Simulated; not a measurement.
# ThAu2In, r2SCAN: a self-consistent calculation at fixed positions

Program: an electronic-structure code (development build), plane waves with its own PAW datasets. The cell is disordered. It was generated, and needn't be a real material.

## Input

Lengths are in Å, energies in eV and positions fractional. Keys for the starting density, mixing and convergence are left out.

```yaml
crystal:
  lattice:
    - [4.125636, 0.408123, 0.139744]
    - [-0.704761, 4.44114, -0.206642]
    - [-0.105931, 0.902191, 4.929754]
  atoms:
    - { symbol: Th, position: [0.74264, 0.433089, 0.503246] }
    - { symbol: Au, position: [0.328175, 0.409433, 0.014225] }
    - { symbol: Au, position: [0.274354, 0.871677, 0.262007] }
    - { symbol: In, position: [0.249862, 0.9427, 0.75209] }
kpoints:
  mp_grid: { grid: [4, 4, 4], shift: [0.5, 0.5, 0.0] }
magnetization:
  spin_polarized: false
scf:
  occupations: { method: fermi_dirac }
  lower_state_search: "off"
hamiltonian:
  pseudopotentials: { kind: paw }
  xc: r2scan
basis:
  ecutwfc: 500
```

## Result

- Free energy: -45183.6954 eV per cell, -11295.9239 eV per atom (its zero depends on the PAW datasets)
- Energy extrapolated to zero smearing: -45183.6455 eV per cell
- Valence electrons: 63
- k-points at the start of the run: 32
- Spin: not polarised

Electrons near each atom are the smooth valence density's integral over a sphere (radii in Å: Th 1.40, Au 1.40, In 1.40). The spheres may overlap, only waves up to 11 Å⁻¹ are summed, and the values aren't ionic charges.

| Atom | Electrons |
|---|---|
| Th 1 | 8.51 |
| Au 2 | 18.21 |
| Au 3 | 18.27 |
| In 4 | 11.93 |

Long-wave Fourier components of the smooth valence density, as its integral over the cell times exp(-iG·r), in electrons:

| h k l | d, Å | Re | Im |
|---|---|---|---|
| 0 0 1 | 4.963 | 7.10 | -6.54 |
| 0 1 0 | 4.450 | 0.79 | 3.48 |
| 1 0 0 | 4.138 | -9.44 | -30.6 |
| 0 1 1 | 3.567 | -1.15 | -5.98 |
| 1 0 1 | 3.240 | -10.8 | -11.9 |
| 1 -1 0 | 3.133 | -3.52 | -12.1 |
| 1 0 -1 | 3.119 | -0.20 | -16.1 |
| 0 1 -1 | 3.107 | -12.4 | -5.33 |
| 1 1 0 | 2.937 | 10.3 | -7.65 |
| 1 -1 -1 | 2.735 | 10.2 | 2.97 |
| 1 1 1 | 2.670 | -3.51 | 9.60 |
| 1 -1 1 | 2.572 | 11.1 | 12.8 |
| 0 0 2 | 2.481 | -3.84 | -0.15 |
| 1 1 -1 | 2.406 | -1.29 | 15.1 |

This state isn't known to be the ground state.
